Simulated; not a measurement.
# YP2, a composed functional: a self-consistent calculation at fixed positions

Program: an electronic-structure code (development build), plane waves with its own PAW datasets. The cell is a known structure type with other elements put in, at an estimated volume, with no exact symmetry. It was generated, and needn't be a real material.

## Input

Lengths are in Å, energies in eV and positions fractional. Keys for the starting density, mixing and convergence are left out.

```yaml
crystal:
  lattice:
    - [-0.07041382, 4.25761988, 0.15310744]
    - [4.37499995, -0.07041382, -0.02143683]
    - [2.17033142, 1.96477082, -3.69212488]
  atoms:
    - { symbol: "Y", position: [0.963337, 0.984501, 0.006065] }
    - { symbol: P, position: [0.415275, 0.420672, 0.224847] }
    - { symbol: P, position: [0.642541, 0.620688, 0.753976] }
kpoints:
  mp_grid: { grid: [5, 5, 5], shift: [0.5, 0.0, 0.5] }
magnetization:
  spin_polarized: false
scf:
  occupations: { method: fermi_dirac, width: 0.0485 }
  lower_state_search: "off"
hamiltonian:
  pseudopotentials: { kind: paw }
  xc:
    exchange: { pbe: { weight: 1.0, kappa: 1.256, mu: 0.213 } }
    correlation: lda
basis:
  ecutwfc: 420
```

## Result

- Free energy: -5437.8019 eV per cell, -1812.6006 eV per atom (its zero depends on the PAW datasets)
- Energy extrapolated to zero smearing: -5437.7923 eV per cell
- Valence electrons: 21
- k-points at the start of the run: 63
- Spin: not polarised

Electrons near each atom are the smooth valence density's integral over a sphere (radii in Å: Y 1.40, P 1.39). The spheres may overlap, only waves up to 11 Å⁻¹ are summed, and the values aren't ionic charges.

| Atom | Electrons |
|---|---|
| Y 1 | 8.81 |
| P 2 | 5.17 |
| P 3 | 5.19 |

Long-wave Fourier components of the smooth valence density, as its integral over the cell times exp(-iG·r), in electrons:

| h k l | d, Å | Re | Im |
|---|---|---|---|
| 1 0 0 | 3.813 | 2.35 | 2.35 |
| 0 1 1 | 3.791 | 3.00 | 0.64 |
| 0 1 0 | 3.765 | 2.15 | 1.27 |
| 0 0 1 | 3.751 | 6.75 | -0.25 |
| 1 0 1 | 3.591 | 2.48 | 1.69 |
| 1 -1 0 | 3.097 | 9.36 | 0.54 |
| 1 1 1 | 2.999 | 8.54 | 0.66 |
| 1 -1 -1 | 2.458 | 4.13 | 0.70 |
| 1 1 0 | 2.394 | 4.21 | 1.06 |
| 1 -1 1 | 2.325 | 4.21 | 0.35 |
| 1 1 2 | 2.294 | 3.60 | 0.90 |
| 1 0 -1 | 2.224 | 4.02 | 0.71 |
| 0 2 1 | 2.187 | 4.56 | 0.29 |
| 0 1 2 | 2.178 | 4.15 | 0.07 |

This state isn't known to be the ground state.
